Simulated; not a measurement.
# EuSi2Al2, ωPBEh: a self-consistent calculation at fixed positions

Program: an electronic-structure code (development build), plane waves with its own PAW datasets. The cell is a known structure type with other elements put in, at an estimated volume. It was generated, and needn't be a real material.

## Input

Lengths are in Å, energies in eV and positions fractional. Keys for the starting density, mixing and convergence are left out.

```yaml
crystal:
  lattice:
    - [2.049952, 3.55062, 0.0]
    - [-2.049952, 3.55062, 0.0]
    - [0.0, 0.0, 7.121808]
  atoms:
    - { symbol: Eu, position: [0.0, 0.0, 0.0] }
    - { symbol: Si, position: [0.33333, 0.33334, 0.2684] }
    - { symbol: Si, position: [0.66667, 0.66666, 0.7316] }
    - { symbol: Al, position: [0.33333, 0.33334, 0.6383] }
    - { symbol: Al, position: [0.66667, 0.66666, 0.3617] }
kpoints:
  mp_grid: { grid: [3, 3, 2], shift: [0, 0, 0] }
magnetization:
  spin_polarized: false
scf:
  occupations: { method: fermi_dirac }
hamiltonian:
  pseudopotentials: { kind: paw }
  xc: wpbeh
basis:
  ecutwfc: 420
```

## Result

The hybrid ran on the mesh above. Its free energy and density were then corrected to a 5×5×3 mesh, by adding the change that a PBE run showed between the two meshes.

- Free energy: -11106.7285 eV per cell, -2221.3457 eV per atom (its zero depends on the PAW datasets)
- Valence electrons: 31
- Spin: not polarised

Electrons near each atom are the smooth valence density's integral over a sphere (radii in Å: Eu 1.40, Si 1.40, Al 1.40). The spheres may overlap, only waves up to 11 Å⁻¹ are summed, and the values aren't ionic charges.

| Atom | Electrons |
|---|---|
| Eu 1 | 14.59 |
| Si 2 | 3.56 |
| Si 3 | 3.56 |
| Al 4 | 2.18 |
| Al 5 | 2.18 |

Long-wave Fourier components of the smooth valence density, as its integral over the cell times exp(-iG·r), in electrons:

| h k l | d, Å | Re | Im |
|---|---|---|---|
| 0 0 1 | 7.122 | 11.3 | 0.00 |
| 0 0 2 | 3.561 | 7.21 | 0.00 |
| 0 1 0 | 3.551 | 8.32 | 0.00 |
| 1 0 0 | 3.551 | 8.32 | 0.00 |
| 1 1 0 | 3.551 | 8.32 | 0.00 |
| 0 1 1 | 3.178 | 9.02 | 0.00 |
| 0 1 -1 | 3.178 | 11.9 | 0.00 |
| 1 0 1 | 3.178 | 9.02 | 0.00 |
| 1 0 -1 | 3.178 | 11.9 | 0.00 |
| 1 1 1 | 3.178 | 11.9 | 0.00 |
| 1 1 -1 | 3.178 | 9.02 | 0.00 |
| 0 1 2 | 2.514 | 8.52 | 0.00 |
| 0 1 -2 | 2.514 | 8.42 | 0.00 |
| 1 0 2 | 2.514 | 8.52 | 0.00 |

This state isn't known to be the ground state.
